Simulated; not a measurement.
# LiCdAs, HSE06 with spin-orbit coupling: a self-consistent calculation at fixed positions

Program: an electronic-structure code (development build), plane waves with its own PAW datasets. The cell is a known structure type with other elements put in, then strained and with its atoms displaced. It was generated, and needn't be a real material.

## Input

Lengths are in Å, energies in eV and positions fractional. Keys for the starting density, mixing and convergence are left out.

```yaml
crystal:
  lattice:
    - [-0.016104, 3.170703, 3.210041]
    - [3.215109, -0.031515, 3.225452]
    - [3.178696, 3.149701, 0.004898]
  atoms:
    - { symbol: Li, position: [0.765279, 0.73904, 0.752085] }
    - { symbol: Cd, position: [0.25928, 0.260274, 0.24925] }
    - { symbol: As, position: [0.01363, 0.993785, 0.994699] }
kpoints:
  mp_grid: { grid: [3, 3, 3], shift: [0, 0, 0] }
magnetization:
  noncollinear: true
  spin_orbit: true
scf:
  occupations: { method: fermi_dirac, width: 0.0383 }
hamiltonian:
  pseudopotentials: { kind: paw_fr }
  xc: hse06
basis:
  ecutwfc: 420
```

## Result

The hybrid ran on the mesh above. Its free energy and density were then corrected to a 5×5×5 mesh, by adding the change that a PBE run showed between the two meshes.

- Free energy: -13320.1622 eV per cell, -4440.0541 eV per atom (its zero depends on the PAW datasets)
- Valence electrons: 38
- k-points at the start of the run: 14
- Spin: spinor wavefunctions, with every site's spin moment under 0.01 μB

Electrons near each atom are the smooth valence density's integral over a sphere (radii in Å: Li 1.40, Cd 1.40, As 1.40). The spheres may overlap, only waves up to 11 Å⁻¹ are summed, and the values aren't ionic charges.

| Atom | Electrons |
|---|---|
| Li 1 | 2.59 |
| Cd 2 | 18.69 |
| As 3 | 14.10 |

Long-wave Fourier components of the smooth valence density, as the integral over the cell of the density times exp(-iG·r), in electrons:

| h k l | d, Å | Re | Im |
|---|---|---|---|
| 0 1 0 | 3.726 | 10.4 | -12.7 |
| 1 0 0 | 3.702 | 10.7 | -14.1 |
| 1 1 1 | 3.677 | 13.1 | 12.8 |
| 0 0 1 | 3.669 | 11.5 | -12.7 |
| 1 1 0 | 3.215 | -5.28 | 1.28 |
| 0 1 1 | 3.205 | -5.37 | 1.50 |
| 1 0 1 | 3.176 | -5.34 | 0.40 |
| 1 2 1 | 2.277 | 20.2 | -1.71 |
| 1 -1 0 | 2.275 | 20.2 | -1.18 |
| 0 1 -1 | 2.263 | 20.2 | -0.56 |
| 1 0 -1 | 2.263 | 20.1 | -1.74 |
| 2 1 1 | 2.256 | 19.9 | -2.87 |
| 1 1 2 | 2.237 | 19.9 | -1.13 |
| 0 2 1 | 1.944 | 8.10 | 8.18 |

This state isn't known to be the ground state.
